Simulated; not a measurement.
# YRbS2, r2SCAN: a self-consistent calculation at fixed positions

Program: an electronic-structure code (development build), plane waves with its own PAW datasets. The cell is strained, with displaced atoms. It was generated, and needn't be a real material.

## Input

Lengths are in Å, energies in eV and positions fractional. Keys for the starting density, mixing and convergence are left out.

```yaml
crystal:
  lattice:
    - [4.07273, 0.028396, -0.025852]
    - [-2.011773, 3.513321, 0.045768]
    - [-2.076805, 1.232987, 7.710236]
  atoms:
    - { symbol: "Y", position: [0.490622, 0.442807, 0.547024] }
    - { symbol: Rb, position: [0.952787, 0.962566, 0.009817] }
    - { symbol: S, position: [0.259589, 0.784523, 0.692824] }
    - { symbol: S, position: [0.694584, 0.194624, 0.292702] }
kpoints:
  mp_grid: { grid: [5, 5, 3], shift: [0.5, 0.0, 0.5] }
magnetization:
  spin_polarized: false
scf:
  occupations: { method: cold, width: 0.0909 }
  lower_state_search: "off"
hamiltonian:
  pseudopotentials: { kind: paw }
  xc: r2scan
basis:
  ecutwfc: 500
```

## Result

- Free energy: -8956.8815 eV per cell, -2239.2204 eV per atom (its zero depends on the PAW datasets)
- Energy extrapolated to zero smearing: -8956.8815 eV per cell
- Valence electrons: 32
- k-points at the start of the run: 38
- Spin: not polarised

Electrons near each atom are the smooth valence density's integral over a sphere (radii in Å: Y 1.40, Rb 1.40, S 1.32). The spheres may overlap, only waves up to 11 Å⁻¹ are summed, and the values aren't ionic charges.

| Atom | Electrons |
|---|---|
| Y 1 | 8.83 |
| Rb 2 | 7.49 |
| S 3 | 5.55 |
| S 4 | 5.28 |

Long-wave Fourier components of the smooth valence density, as the integral over the cell of the density times exp(-iG·r), in electrons:

| h k l | d, Å | Re | Im |
|---|---|---|---|
| 0 0 1 | 7.685 | -4.69 | 1.95 |
| 0 0 2 | 3.842 | 4.66 | -4.86 |
| 1 0 0 | 3.506 | -2.69 | 0.86 |
| 0 1 0 | 3.477 | 1.12 | -0.81 |
| 1 -1 -1 | 3.476 | 0.49 | 0.73 |
| 1 0 -1 | 3.393 | 4.41 | 3.20 |
| 0 1 1 | 3.390 | 4.12 | 0.53 |
| 1 -1 0 | 3.335 | 3.93 | -1.92 |
| 1 -1 -2 | 3.022 | 13.9 | 2.17 |
| 1 0 1 | 3.019 | 14.6 | 0.78 |
| 0 1 -1 | 2.983 | 12.5 | 4.35 |
| 0 1 2 | 2.827 | 0.70 | 1.79 |
| 1 0 -2 | 2.815 | 3.17 | -1.19 |
| 1 -1 1 | 2.764 | 1.57 | 2.89 |

This state isn't known to be the ground state.
